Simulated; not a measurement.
# HEu3, PBE: a self-consistent calculation at fixed positions

Program: an electronic-structure code (development build), plane waves with its own PAW datasets. The system is an isolated atom, molecule or cluster in a periodic box.

## Input

Lengths are in Å, energies in eV and positions fractional. Keys for the starting density, mixing and convergence are left out.

```yaml
crystal:
  lattice:
    - [13.586234, 0.0, 0.0]
    - [0.0, 13.586234, 0.0]
    - [0.0, 0.0, 13.586234]
  atoms:
    - { symbol: H, position: [0.5, 0.5, 0.5] }
    - { symbol: Eu, position: [0.456099062, 0.360299767, 0.402119981] }
    - { symbol: Eu, position: [0.676522182, 0.5, 0.521503944] }
    - { symbol: Eu, position: [0.446914765, 0.5, 0.666946872] }
kpoints:
  mp_grid: { grid: [1, 1, 1], shift: [0.0, 0.0, 0.0] }
magnetization:
  spin_polarized: false
scf:
  occupations: { method: fermi_dirac }
  lower_state_search: "off"
hamiltonian:
  pseudopotentials: { kind: paw }
  xc: pbe
basis:
  ecutwfc: 420
```

## Result

- Free energy: -26289.3728 eV per cell, -6572.3432 eV per atom (its zero depends on the PAW datasets)
- Energy extrapolated to zero smearing: -26287.8922 eV per cell
- Valence electrons: 52
- k-points at the start of the run: 1
- Spin: not polarised

Electrons near each atom are the smooth valence density's integral over a sphere (radii in Å: H 0.66, Eu 1.40). The spheres may overlap, only waves up to 11 Å⁻¹ are summed, and the values aren't ionic charges.

| Atom | Electrons |
|---|---|
| H 1 | 0.64 |
| Eu 2 | 14.66 |
| Eu 3 | 14.67 |
| Eu 4 | 14.67 |

Long-wave Fourier components of the smooth valence density, as its integral over the cell times exp(-iG·r), in electrons:

| h k l | d, Å | Re | Im |
|---|---|---|---|
| 0 0 1 | 13.586 | -38.7 | 6.98 |
| 0 1 0 | 13.586 | -44.1 | -12.6 |
| 1 0 0 | 13.586 | -39.5 | 4.89 |
| 0 1 1 | 9.607 | 25.7 | 0.02 |
| 0 1 -1 | 9.607 | 39.6 | 19.9 |
| 1 0 1 | 9.607 | 27.9 | -13.0 |
| 1 0 -1 | 9.607 | 27.7 | -2.70 |
| 1 1 0 | 9.607 | 29.3 | 5.44 |
| 1 -1 0 | 9.607 | 35.9 | -17.9 |
| 1 1 1 | 7.844 | -14.5 | 9.28 |
| 1 1 -1 | 7.844 | -25.5 | -10.2 |
| 1 -1 1 | 7.844 | -32.5 | 24.2 |
| 1 -1 -1 | 7.844 | -17.8 | 11.8 |
| 0 0 2 | 6.793 | 12.7 | -2.91 |

This state isn't known to be the ground state.
